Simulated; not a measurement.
# O2LiRh, r2SCAN: a self-consistent calculation at fixed positions

Program: an electronic-structure code (development build), plane waves with its own PAW datasets. The cell is a known structure type with other elements put in, then strained and with its atoms displaced. It was generated, and needn't be a real material.

## Input

Lengths are in Å, energies in eV and positions fractional. Keys for the starting density, mixing and convergence are left out.

```yaml
crystal:
  lattice:
    - [2.955357, -0.002932, 0.010211]
    - [-1.480218, 2.583732, -0.012089]
    - [0.018624, -1.734878, 4.975459]
  atoms:
    - { symbol: O, position: [0.194169, 0.440454, 0.70421] }
    - { symbol: O, position: [0.791753, 0.530283, 0.280222] }
    - { symbol: Li, position: [0.984066, 0.947918, 0.945233] }
    - { symbol: Rh, position: [0.488759, 0.935118, 0.484892] }
kpoints:
  mp_grid: { grid: [7, 7, 4], shift: [0.5, 0.0, 0.5] }
magnetization:
  spin_polarized: false
scf:
  occupations: { method: fermi_dirac, width: 0.0294 }
  lower_state_search: "off"
hamiltonian:
  pseudopotentials: { kind: paw }
  xc: r2scan
basis:
  ecutwfc: 500
```

## Result

- Free energy: -7757.4658 eV per cell, -1939.3664 eV per atom (its zero depends on the PAW datasets)
- Energy extrapolated to zero smearing: -7757.4658 eV per cell
- Valence electrons: 32
- k-points at the start of the run: 98
- Spin: not polarised

Electrons near each atom are the smooth valence density's integral over a sphere (radii in Å: O 0.95, Li 1.40, Rh 1.40). The spheres may overlap, only waves up to 11 Å⁻¹ are summed, and the values aren't ionic charges.

| Atom | Electrons |
|---|---|
| O 1 | 5.80 |
| O 2 | 5.79 |
| Li 3 | 3.04 |
| Rh 4 | 17.08 |

Long-wave Fourier components of the smooth valence density, as the integral over the cell of the density times exp(-iG·r), in electrons:

| h k l | d, Å | Re | Im |
|---|---|---|---|
| 0 0 1 | 4.971 | -14.3 | -0.64 |
| 0 1 -1 | 2.547 | -7.38 | -2.83 |
| 1 0 0 | 2.527 | -5.04 | -0.38 |
| 1 -1 0 | 2.526 | -7.15 | 2.62 |
| 0 0 2 | 2.485 | 3.13 | 2.08 |
| 0 1 0 | 2.436 | 2.26 | 3.34 |
| 1 -1 1 | 2.434 | 2.75 | -1.92 |
| 1 0 -1 | 2.421 | 2.73 | -0.59 |
| 0 1 -2 | 2.128 | 15.0 | 1.01 |
| 1 0 1 | 2.115 | 14.1 | 2.39 |
| 1 -1 -1 | 2.106 | 14.1 | -4.48 |
| 1 -1 2 | 1.954 | -2.35 | 1.76 |
| 0 1 1 | 1.947 | -1.69 | -1.80 |
| 1 0 -2 | 1.941 | -4.28 | -0.10 |

This state isn't known to be the ground state.
